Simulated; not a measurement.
# Ca2Ti2N4, a composed functional: a self-consistent calculation at fixed positions

Program: an electronic-structure code (development build), plane waves with its own PAW datasets. The cell matches entry 4002732 of the Crystallography Open Database, at 1.014 times its volume per atom.

## Input

Lengths are in Å, energies in eV and positions fractional. Keys for the starting density, mixing and convergence are left out.

```yaml
crystal:
  lattice:
    - [3.954255, 0.0, 0.0]
    - [0.0, 3.629397, 0.0]
    - [0.0, 0.0, 7.576118]
  atoms:
    - { symbol: Ca, position: [0.25, 0.75, 0.849] }
    - { symbol: Ca, position: [0.75, 0.25, 0.151] }
    - { symbol: Ti, position: [0.25, 0.75, 0.414] }
    - { symbol: Ti, position: [0.75, 0.25, 0.586] }
    - { symbol: "N", position: [0.25, 0.25, 0.5255] }
    - { symbol: "N", position: [0.75, 0.75, 0.4745] }
    - { symbol: "N", position: [0.25, 0.75, 0.1632] }
    - { symbol: "N", position: [0.75, 0.25, 0.8368] }
kpoints:
  mp_grid: { grid: [3, 3, 2], shift: [0, 0, 0] }
magnetization:
  spin_polarized: false
scf:
  occupations: { method: methfessel_paxton, width: 0.0823 }
hamiltonian:
  pseudopotentials: { kind: paw }
  xc:
    exchange: pbe
    correlation: pbe
    exx: { coeff: 0.432, omega: 0.238 }
basis:
  ecutwfc: 420
```

## Result

The hybrid ran on the mesh above. Its free energy and density were then corrected to a 5×5×3 mesh, by adding the change that a PBE run showed between the two meshes.

- Free energy: -10181.0730 eV per cell, -1272.6341 eV per atom (its zero depends on the PAW datasets)
- Valence electrons: 64
- k-points at the start of the run: 8
- Spin: not polarised

Electrons near each atom are the smooth valence density's integral over a sphere (radii in Å: Ca 1.40, Ti 1.40, N 1.02). The spheres may overlap, only waves up to 11 Å⁻¹ are summed, and the values aren't ionic charges.

| Atom | Electrons |
|---|---|
| Ca 1 | 8.44 |
| Ca 2 | 8.44 |
| Ti 3 | 11.85 |
| Ti 4 | 11.85 |
| N 5 | 5.11 |
| N 6 | 5.11 |
| N 7 | 4.85 |
| N 8 | 4.85 |

Long-wave Fourier components of the smooth valence density, as its integral over the cell times exp(-iG·r), in electrons:

| h k l | d, Å | Re | Im |
|---|---|---|---|
| 0 0 1 | 7.576 | -12.6 | 0.00 |
| 0 0 2 | 3.788 | 7.50 | 0.00 |
| 1 0 1 | 3.506 | -3.62 | 0.00 |
| 1 0 -1 | 3.506 | 3.62 | 0.00 |
| 0 1 1 | 3.273 | 5.88 | 0.00 |
| 0 1 -1 | 3.273 | -5.88 | 0.00 |
| 1 0 2 | 2.735 | 13.7 | 0.00 |
| 1 0 -2 | 2.735 | -13.7 | 0.00 |
| 1 1 0 | 2.674 | 23.1 | 0.00 |
| 1 -1 0 | 2.674 | -23.1 | 0.00 |
| 0 1 2 | 2.621 | -17.2 | 0.00 |
| 0 1 -2 | 2.621 | 17.2 | 0.00 |
| 0 0 3 | 2.525 | -20.0 | 0.00 |
| 1 1 1 | 2.521 | 4.02 | 0.00 |

This state isn't known to be the ground state.
